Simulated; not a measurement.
# S8In2ZnTl2Ag2, a composed functional: a self-consistent calculation at fixed positions

Program: an electronic-structure code (development build), plane waves with its own PAW datasets. The cell is a stack of two films. It was generated, and needn't be a real material.

## Input

Lengths are in Å, energies in eV and positions fractional. Keys for the starting density, mixing and convergence are left out.

```yaml
crystal:
  lattice:
    - [6.869748, 0.081866, -0.062608]
    - [2.349647, 5.076818, 0.121574]
    - [-0.098125, 0.299564, 11.438706]
  atoms:
    - { symbol: S, position: [0.288197, 0.319885, 0.409889] }
    - { symbol: S, position: [0.691469, 0.639195, 0.274207] }
    - { symbol: S, position: [0.084583, 0.970856, 0.18311] }
    - { symbol: S, position: [0.515484, 0.231641, 0.089411] }
    - { symbol: In, position: [0.002597, 0.714147, 0.351543] }
    - { symbol: Zn, position: [0.402267, 0.033516, 0.242083] }
    - { symbol: In, position: [0.201331, 0.628718, 0.028764] }
    - { symbol: Tl, position: [0.267234, 0.619119, 0.691995] }
    - { symbol: Tl, position: [0.876232, 0.314076, 0.819165] }
    - { symbol: S, position: [0.934743, 0.528767, 0.598954] }
    - { symbol: S, position: [0.361822, 0.876947, 0.504551] }
    - { symbol: S, position: [0.186194, 0.914471, 0.911055] }
    - { symbol: S, position: [0.575535, 0.155593, 0.75731] }
    - { symbol: Ag, position: [0.472925, 0.016686, 0.938152] }
    - { symbol: Ag, position: [0.669128, 0.906368, 0.568961] }
kpoints:
  mp_grid: { grid: [3, 4, 2], shift: [0.0, 0.0, 0.5] }
magnetization:
  spin_polarized: false
scf:
  occupations: { method: fermi_dirac }
  lower_state_search: "off"
hamiltonian:
  pseudopotentials: { kind: paw }
  xc: { exchange: { pbe: 0.75, slater: 0.25 }, correlation: pbe }
basis:
  ecutwfc: 420
```

## Result

- Free energy: -59284.9502 eV per cell, -3952.3300 eV per atom (its zero depends on the PAW datasets)
- Energy extrapolated to zero smearing: -59284.8306 eV per cell
- Valence electrons: 150
- k-points at the start of the run: 12
- Spin: not polarised

Electrons near each atom are the smooth valence density's integral over a sphere (radii in Å: S 1.32, In 1.40, Zn 1.40, Tl 1.40, Ag 1.40). The spheres may overlap, only waves up to 11 Å⁻¹ are summed, and the values aren't ionic charges.

| Atom | Electrons |
|---|---|
| S 1 | 5.27 |
| S 2 | 5.20 |
| S 3 | 5.24 |
| S 4 | 5.42 |
| In 5 | 11.49 |
| Zn 6 | 11.38 |
| In 7 | 11.89 |
| Tl 8 | 11.20 |
| Tl 9 | 11.27 |
| S 10 | 5.37 |
| S 11 | 5.15 |
| S 12 | 5.81 |
| S 13 | 5.31 |
| Ag 14 | 18.34 |
| Ag 15 | 18.36 |

Long-wave Fourier components of the smooth valence density, as its integral over the cell times exp(-iG·r), in electrons:

| h k l | d, Å | Re | Im |
|---|---|---|---|
| 0 0 1 | 11.424 | 2.72 | 8.78 |
| 1 0 0 | 6.197 | -17.8 | -14.3 |
| 0 0 2 | 5.712 | 4.18 | 3.21 |
| 1 0 -1 | 5.539 | 2.64 | -14.0 |
| 1 0 1 | 5.359 | -18.8 | -22.0 |
| 1 1 0 | 5.148 | -28.5 | 16.7 |
| 0 1 0 | 5.043 | 24.1 | 18.4 |
| 1 1 1 | 4.734 | 14.9 | 0.80 |
| 0 1 1 | 4.710 | 13.9 | -20.8 |
| 1 1 -1 | 4.653 | 11.9 | -13.7 |
| 0 1 -1 | 4.523 | -0.89 | -12.9 |
| 1 0 -2 | 4.285 | -14.4 | -10.3 |
| 1 0 2 | 4.120 | -8.14 | 3.99 |
| 0 1 2 | 3.887 | 20.5 | 13.7 |

This state isn't known to be the ground state.
